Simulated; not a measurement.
# S4Cs2Pd3I, a composed functional: a self-consistent calculation at fixed positions

Program: an electronic-structure code (development build), plane waves with its own PAW datasets. The cell is a crystal's, with a point defect. It was generated, and needn't be a real material.

## Input

Lengths are in Å, energies in eV and positions fractional. Keys for the starting density, mixing and convergence are left out.

```yaml
crystal:
  lattice:
    - [3.5093, -0.143569, 5.790831]
    - [3.565258, -7.553857, 0.157388]
    - [3.375438, 0.033565, -5.710075]
  atoms:
    - { symbol: S, position: [0.573135, 0.210857, 0.227294] }
    - { symbol: S, position: [0.23621, 0.163052, 0.58345] }
    - { symbol: S, position: [0.390793, 0.773162, 0.733235] }
    - { symbol: S, position: [0.762284, 0.784924, 0.428614] }
    - { symbol: Cs, position: [0.192076, 0.64638, 0.179333] }
    - { symbol: Cs, position: [0.846338, 0.307805, 0.797671] }
    - { symbol: Pd, position: [0.453767, 0.997136, 0.506259] }
    - { symbol: Pd, position: [0.968423, 0.97258, 0.489299] }
    - { symbol: Pd, position: [0.520339, 0.989205, 0.008849] }
    - { symbol: I, position: [0.149354, 0.560952, 0.703228] }
kpoints:
  mp_grid: { grid: [4, 3, 4], shift: [0.5, 0.5, 0.5] }
magnetization:
  spin_polarized: false
scf:
  occupations: { method: gaussian, width: 0.0103 }
  lower_state_search: "off"
hamiltonian:
  pseudopotentials: { kind: paw }
  xc: { exchange: r2scan, correlation: pbe }
basis:
  ecutwfc: 500
```

## Result

- Free energy: -43481.0115 eV per cell, -4348.1012 eV per atom (its zero depends on the PAW datasets)
- Energy extrapolated to zero smearing: -43481.0113 eV per cell
- Valence electrons: 113
- k-points at the start of the run: 24
- Spin: not polarised

Electrons near each atom are the smooth valence density's integral over a sphere (radii in Å: S 1.32, Cs 1.40, Pd 1.40, I 1.40). The spheres may overlap, only waves up to 11 Å⁻¹ are summed, and the values aren't ionic charges.

| Atom | Electrons |
|---|---|
| S 1 | 5.26 |
| S 2 | 5.60 |
| S 3 | 5.34 |
| S 4 | 5.58 |
| Cs 5 | 6.71 |
| Cs 6 | 6.69 |
| Pd 7 | 17.43 |
| Pd 8 | 17.37 |
| Pd 9 | 17.22 |
| I 10 | 15.25 |

Long-wave Fourier components of the smooth valence density, as its integral over the cell times exp(-iG·r), in electrons:

| h k l | d, Å | Re | Im |
|---|---|---|---|
| 0 1 0 | 7.493 | 34.5 | 9.64 |
| 1 0 -1 | 5.747 | -28.4 | -3.15 |
| 1 1 0 | 5.625 | -17.7 | 15.1 |
| 0 1 1 | 5.468 | -17.0 | -17.0 |
| 1 0 0 | 5.460 | -8.30 | -12.5 |
| 0 0 1 | 5.425 | -23.3 | 12.9 |
| 1 1 -1 | 4.629 | -11.1 | 1.24 |
| 1 -1 -1 | 4.495 | -11.3 | 17.7 |
| 1 2 0 | 3.914 | -23.5 | -11.1 |
| 0 2 1 | 3.820 | -11.2 | 4.77 |
| 0 1 -1 | 3.776 | -12.8 | 6.63 |
| 1 -1 0 | 3.750 | -29.3 | 6.58 |
| 0 2 0 | 3.747 | 32.1 | -4.99 |
| 1 1 1 | 3.440 | -2.16 | -3.16 |

This state isn't known to be the ground state.
